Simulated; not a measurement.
# Mo2P8, PBE: a self-consistent calculation at fixed positions

Program: an electronic-structure code (development build), plane waves with its own PAW datasets. The cell is strained, with displaced atoms. It was generated, and needn't be a real material.

## Input

Lengths are in Å, energies in eV and positions fractional. Keys for the starting density, mixing and convergence are left out.

```yaml
crystal:
  lattice:
    - [5.324573, 0.068895, -0.015453]
    - [2.590065, -5.627176, -0.0748]
    - [2.07183, -0.038989, -5.459472]
  atoms:
    - { symbol: Mo, position: [0.062697, 0.879155, 0.735332] }
    - { symbol: Mo, position: [0.944368, 0.070357, 0.265133] }
    - { symbol: P, position: [0.320054, 0.847197, 0.324792] }
    - { symbol: P, position: [0.830358, 0.821093, 0.163236] }
    - { symbol: P, position: [0.638255, 0.18815, 0.679035] }
    - { symbol: P, position: [0.200689, 0.138292, 0.846236] }
    - { symbol: P, position: [0.502738, 0.542515, 0.811026] }
    - { symbol: P, position: [0.930089, 0.556449, 0.689375] }
    - { symbol: P, position: [0.511488, 0.437564, 0.182481] }
    - { symbol: P, position: [0.048778, 0.468256, 0.29809] }
kpoints:
  mp_grid: { grid: [4, 3, 4], shift: [0.5, 0.5, 0.0] }
magnetization:
  spin_polarized: false
scf:
  occupations: { method: fermi_dirac }
  lower_state_search: "off"
hamiltonian:
  pseudopotentials: { kind: paw }
  xc: pbe
basis:
  ecutwfc: 420
```

## Result

- Free energy: -15957.9903 eV per cell, -1595.7990 eV per atom (its zero depends on the PAW datasets)
- Energy extrapolated to zero smearing: -15957.9711 eV per cell
- Valence electrons: 68
- k-points at the start of the run: 24
- Spin: not polarised

Electrons near each atom are the smooth valence density's integral over a sphere (radii in Å: Mo 1.40, P 1.39). The spheres may overlap, only waves up to 11 Å⁻¹ are summed, and the values aren't ionic charges.

| Atom | Electrons |
|---|---|
| Mo 1 | 13.19 |
| Mo 2 | 13.52 |
| P 3 | 5.31 |
| P 4 | 5.24 |
| P 5 | 4.93 |
| P 6 | 4.80 |
| P 7 | 5.03 |
| P 8 | 4.81 |
| P 9 | 4.76 |
| P 10 | 4.84 |

Long-wave Fourier components of the smooth valence density, as its integral over the cell times exp(-iG·r), in electrons:

| h k l | d, Å | Re | Im |
|---|---|---|---|
| 0 1 0 | 5.659 | 12.6 | 3.33 |
| 0 0 1 | 5.452 | -1.04 | -0.13 |
| 1 0 0 | 4.607 | 18.7 | -0.51 |
| 1 1 0 | 4.498 | 19.7 | 2.94 |
| 1 0 1 | 4.259 | 2.31 | -1.57 |
| 1 1 1 | 4.230 | -3.63 | -0.71 |
| 0 1 1 | 3.974 | -7.09 | -2.20 |
| 0 1 -1 | 3.880 | 4.40 | 1.31 |
| 1 0 -1 | 3.066 | -6.86 | 1.03 |
| 1 -1 0 | 3.053 | 9.25 | -4.09 |
| 1 1 -1 | 3.011 | 1.75 | 0.20 |
| 1 2 0 | 2.959 | 10.4 | 1.68 |
| 1 -1 1 | 2.926 | 18.0 | -1.87 |
| 1 2 1 | 2.898 | -17.7 | -3.79 |

This state isn't known to be the ground state.
